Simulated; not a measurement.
# Ho2Ta2O8, r2SCAN: a self-consistent calculation at fixed positions

Program: an electronic-structure code (development build), plane waves with its own PAW datasets. The cell is a slab in vacuum. It was generated, and needn't be a real material.

## Input

Lengths are in Å, energies in eV and positions fractional. Keys for the starting density, mixing and convergence are left out.

```yaml
crystal:
  lattice:
    - [5.419947, 0.0, 0.0]
    - [0.001582, -5.118362, 0.0]
    - [0.0, 0.0, 21.24846807]
  atoms:
    - { symbol: Ho, position: [0.7591, 0.433828, 0.51480929] }
    - { symbol: Ho, position: [0.252997, 0.480236, 0.40208367] }
    - { symbol: Ta, position: [0.238004, 0.909362, 0.52257474] }
    - { symbol: Ta, position: [0.81812, 0.990685, 0.40002884] }
    - { symbol: O, position: [0.429316, 0.179365, 0.55596335] }
    - { symbol: O, position: [0.444798, 0.692336, 0.48261829] }
    - { symbol: O, position: [0.636941, 0.642198, 0.59997116] }
    - { symbol: O, position: [0.617151, 0.229118, 0.44132978] }
    - { symbol: O, position: [0.052865, 0.173288, 0.45783912] }
    - { symbol: O, position: [0.094155, 0.656117, 0.57545856] }
    - { symbol: O, position: [0.968976, 0.725611, 0.45779249] }
    - { symbol: O, position: [0.974796, 0.110861, 0.57666939] }
kpoints:
  mp_grid: { grid: [4, 4, 1], shift: [0.5, 0.5, 0.0] }
magnetization:
  spin_polarized: false
scf:
  occupations: { method: fermi_dirac }
hamiltonian:
  pseudopotentials: { kind: paw }
  xc: r2scan
efield:
  axis: 3
  dipole_correction: true
basis:
  ecutwfc: 500
```

## Result

- Free energy: -47091.7031 eV per cell, -3924.3086 eV per atom (its zero depends on the PAW datasets)
- Energy extrapolated to zero smearing: -47091.2757 eV per cell
- Valence electrons: 116
- k-points at the start of the run: 8
- Spin: not polarised

Electrons near each atom are the smooth valence density's integral over a sphere (radii in Å: Ho 1.40, Ta 1.40, O 0.95). The spheres may overlap, only waves up to 11 Å⁻¹ are summed, and the values aren't ionic charges.

| Atom | Electrons |
|---|---|
| Ho 1 | 19.13 |
| Ho 2 | 18.94 |
| Ta 3 | 12.22 |
| Ta 4 | 11.43 |
| O 5 | 5.64 |
| O 6 | 5.89 |
| O 7 | 5.26 |
| O 8 | 5.83 |
| O 9 | 5.80 |
| O 10 | 5.55 |
| O 11 | 5.81 |
| O 12 | 5.42 |

Long-wave Fourier components of the smooth valence density, as its integral over the cell times exp(-iG·r), in electrons:

| h k l | d, Å | Re | Im |
|---|---|---|---|
| 0 0 1 | 21.248 | -105 | -10.4 |
| 0 0 2 | 10.624 | 74.8 | 15.2 |
| 0 0 3 | 7.083 | -38.3 | -12.3 |
| 1 0 0 | 5.420 | 8.53 | -0.17 |
| 0 0 4 | 5.312 | 6.83 | 3.83 |
| 1 0 1 | 5.252 | -12.1 | -2.80 |
| 1 0 -1 | 5.252 | -2.70 | 1.44 |
| 0 1 0 | 5.118 | -14.6 | -2.92 |
| 0 1 1 | 4.976 | 9.64 | 5.64 |
| 0 1 -1 | 4.976 | 16.6 | 0.20 |
| 1 0 2 | 4.828 | 11.9 | 6.21 |
| 1 0 -2 | 4.828 | -2.84 | -0.08 |
| 0 1 2 | 4.611 | -3.70 | -7.45 |
| 0 1 -2 | 4.611 | -14.5 | 1.88 |

This state isn't known to be the ground state.
